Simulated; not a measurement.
# Rh5B4Ba4, r2SCAN: a self-consistent calculation at fixed positions

Program: an electronic-structure code (development build), plane waves with its own PAW datasets. The system is an isolated atom, molecule or cluster in a periodic box.

## Input

Lengths are in Å, energies in eV and positions fractional. Keys for the starting density, mixing and convergence are left out.

```yaml
crystal:
  lattice:
    - [14.546055, 0.0, 0.0]
    - [0.0, 15.643517, 0.0]
    - [0.0, 0.0, 14.797937]
  atoms:
    - { symbol: Rh, position: [0.484227228, 0.526879544, 0.683466022], spin: 0.05 }
    - { symbol: B, position: [0.556075621, 0.431744129, 0.608971803] }
    - { symbol: Rh, position: [0.665719705, 0.422387099, 0.539067313], spin: 0.05 }
    - { symbol: Rh, position: [0.349797162, 0.594024877, 0.465579153], spin: 0.05 }
    - { symbol: Rh, position: [0.51445394, 0.508477898, 0.499080975], spin: 0.05 }
    - { symbol: B, position: [0.442023322, 0.608504734, 0.575517172] }
    - { symbol: B, position: [0.418486365, 0.497258727, 0.394165365] }
    - { symbol: Ba, position: [0.322015131, 0.405670181, 0.581348828] }
    - { symbol: Rh, position: [0.53738909, 0.496755179, 0.316533978], spin: 0.05 }
    - { symbol: Ba, position: [0.677984869, 0.631626375, 0.60777725] }
    - { symbol: B, position: [0.630011061, 0.496944132, 0.425931063] }
    - { symbol: Ba, position: [0.512869973, 0.299424331, 0.428720532] }
    - { symbol: Ba, position: [0.544677585, 0.700575669, 0.387264952] }
kpoints:
  mp_grid: { grid: [1, 1, 1], shift: [0.0, 0.0, 0.0] }
magnetization:
  spin_polarized: true
scf:
  occupations: { method: fermi_dirac }
  lower_state_search: "off"
hamiltonian:
  pseudopotentials: { kind: paw }
  xc: r2scan
total_charge: -1
basis:
  ecutwfc: 500
```

## Result

- Free energy: -56552.2256 eV per cell, -4350.1712 eV per atom (its zero depends on the PAW datasets)
- Valence electrons: 138
- Spin: collinear
- Total spin moment of the cell: about -1.3 μB

Electrons near each atom are the smooth valence density's integral over a sphere (radii in Å: Rh 1.40, B 1.15, Ba 1.40). The spheres may overlap, only waves up to 11 Å⁻¹ are summed, and the values aren't ionic charges. The spin moments are the program's own, from other spheres that don't overlap.

| Atom | Electrons | Spin moment, μB |
|---|---|---|
| Rh 1 | 16.22 | -0.17 |
| B 2 | 2.94 | -0.01 |
| Rh 3 | 16.43 | -0.12 |
| Rh 4 | 16.24 | -0.15 |
| Rh 5 | 16.76 | -0.24 |
| B 6 | 2.60 | -0.03 |
| B 7 | 2.75 | -0.01 |
| Ba 8 | 7.31 | 0.04 |
| Rh 9 | 16.27 | -0.16 |
| Ba 10 | 7.30 | 0.04 |
| B 11 | 2.81 | -0.02 |
| Ba 12 | 7.31 | 0.04 |
| Ba 13 | 7.31 | 0.04 |

Long-wave Fourier components of the smooth valence density, as its integral over the cell times exp(-iG·r), in electrons:

| h k l | d, Å | Re | Im |
|---|---|---|---|
| 0 1 0 | 15.643 | -110 | 7.06 |
| 0 0 1 | 14.798 | -104 | 0.75 |
| 1 0 0 | 14.546 | -105 | 8.64 |
| 0 1 1 | 10.750 | 82.6 | -7.64 |
| 0 1 -1 | 10.750 | 80.5 | 0.48 |
| 1 1 0 | 10.652 | 87.8 | -11.4 |
| 1 -1 0 | 10.652 | 80.5 | -0.16 |
| 1 0 1 | 10.373 | 75.1 | -1.58 |
| 1 0 -1 | 10.373 | 76.4 | -9.49 |
| 1 1 1 | 8.645 | -64.6 | 3.63 |
| 1 1 -1 | 8.645 | -64.8 | 9.38 |
| 1 -1 1 | 8.645 | -53.9 | 4.74 |
| 1 -1 -1 | 8.645 | -54.4 | -2.97 |
| 0 2 0 | 7.822 | 58.7 | -8.79 |

This state isn't known to be the ground state.
